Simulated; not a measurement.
# W2O4Fe3Al3, r2SCAN +U: a self-consistent calculation at fixed positions

Program: an electronic-structure code (development build), plane waves with its own PAW datasets. The cell is a stack of two films. It was generated, and needn't be a real material.

## Input

Lengths are in Å, energies in eV and positions fractional. Keys for the starting density, mixing and convergence are left out.

```yaml
crystal:
  lattice:
    - [2.759305, 0.036267, -0.047366]
    - [-0.049612, -3.797902, 0.021428]
    - [-0.218656, -0.07231, 13.610033]
  atoms:
    - { symbol: W, position: [0.626185, 0.080918, 0.117891] }
    - { symbol: W, position: [0.150593, 0.552065, 0.333297] }
    - { symbol: O, position: [0.631321, 0.376673, 0.246334] }
    - { symbol: O, position: [0.13828, 0.862601, 0.201932] }
    - { symbol: O, position: [0.661556, 0.784991, 0.429594] }
    - { symbol: O, position: [0.159693, 0.243742, 0.0243] }
    - { symbol: Fe, position: [0.010423, 0.25988, 0.5028] }
    - { symbol: Fe, position: [0.016999, 0.191336, 0.667812] }
    - { symbol: Fe, position: [0.027164, 0.26046, 0.839942] }
    - { symbol: Al, position: [0.531508, 0.737918, 0.591206] }
    - { symbol: Al, position: [0.526512, 0.725649, 0.753375] }
    - { symbol: Al, position: [0.506751, 0.737304, 0.928406] }
kpoints:
  mp_grid: { grid: [6, 5, 2], shift: [0.0, 0.0, 0.0] }
magnetization:
  spin_polarized: false
scf:
  occupations: { method: fermi_dirac }
  lower_state_search: "off"
hamiltonian:
  pseudopotentials: { kind: paw }
  xc: r2scan
  hubbard:
    projectors: all-electron-ortho-atomic
    sites:
      - { species: Fe, l: d, u_eff: 2.52 }
      - { species: W, l: d, u_eff: 2.69 }
basis:
  ecutwfc: 500
```

## Result

- Free energy: -38126.2367 eV per cell, -3177.1864 eV per atom (its zero depends on the PAW datasets)
- Energy extrapolated to zero smearing: -38126.0958 eV per cell
- Valence electrons: 109
- k-points at the start of the run: 32
- Spin: not polarised

Electrons near each atom are the smooth valence density's integral over a sphere (radii in Å: W 1.40, O 0.95, Fe 1.40, Al 1.40). The spheres may overlap, only waves up to 11 Å⁻¹ are summed, and the values aren't ionic charges.

| Atom | Electrons |
|---|---|
| W 1 | 13.05 |
| W 2 | 12.87 |
| O 3 | 5.91 |
| O 4 | 5.86 |
| O 5 | 5.70 |
| O 6 | 5.78 |
| Fe 7 | 15.79 |
| Fe 8 | 16.20 |
| Fe 9 | 15.92 |
| Al 10 | 2.64 |
| Al 11 | 2.69 |
| Al 12 | 2.24 |

Eigenvalues of the Hubbard occupation matrices (for one spin):

- W 1 5d: 0.29 0.34 0.38 0.52 0.55
- W 2 5d: 0.33 0.36 0.40 0.49 0.56
- Fe 7 3d: 0.31 0.47 0.83 0.91 0.93
- Fe 8 3d: 0.55 0.59 0.77 0.80 0.84
- Fe 9 3d: 0.44 0.64 0.76 0.83 0.87

Long-wave Fourier components of the smooth valence density, as its integral over the cell times exp(-iG·r), in electrons:

| h k l | d, Å | Re | Im |
|---|---|---|---|
| 0 0 1 | 13.604 | -9.22 | -3.02 |
| 0 0 2 | 6.802 | -5.43 | -2.42 |
| 0 0 3 | 4.535 | -10.1 | -3.50 |
| 0 1 0 | 3.797 | 2.91 | -35.8 |
| 0 1 1 | 3.667 | 28.2 | 4.24 |
| 0 1 -1 | 3.647 | -12.4 | -5.78 |
| 0 0 4 | 3.401 | -4.37 | -1.41 |
| 0 1 2 | 3.330 | -4.76 | -22.9 |
| 0 1 -2 | 3.301 | 11.6 | 14.9 |
| 0 1 3 | 2.926 | -4.99 | 1.62 |
| 0 1 -3 | 2.896 | -8.66 | 16.4 |
| 1 0 0 | 2.757 | 30.5 | -4.30 |
| 0 0 5 | 2.721 | -11.5 | -19.7 |
| 1 0 -1 | 2.720 | -12.8 | -19.7 |

This state isn't known to be the ground state.
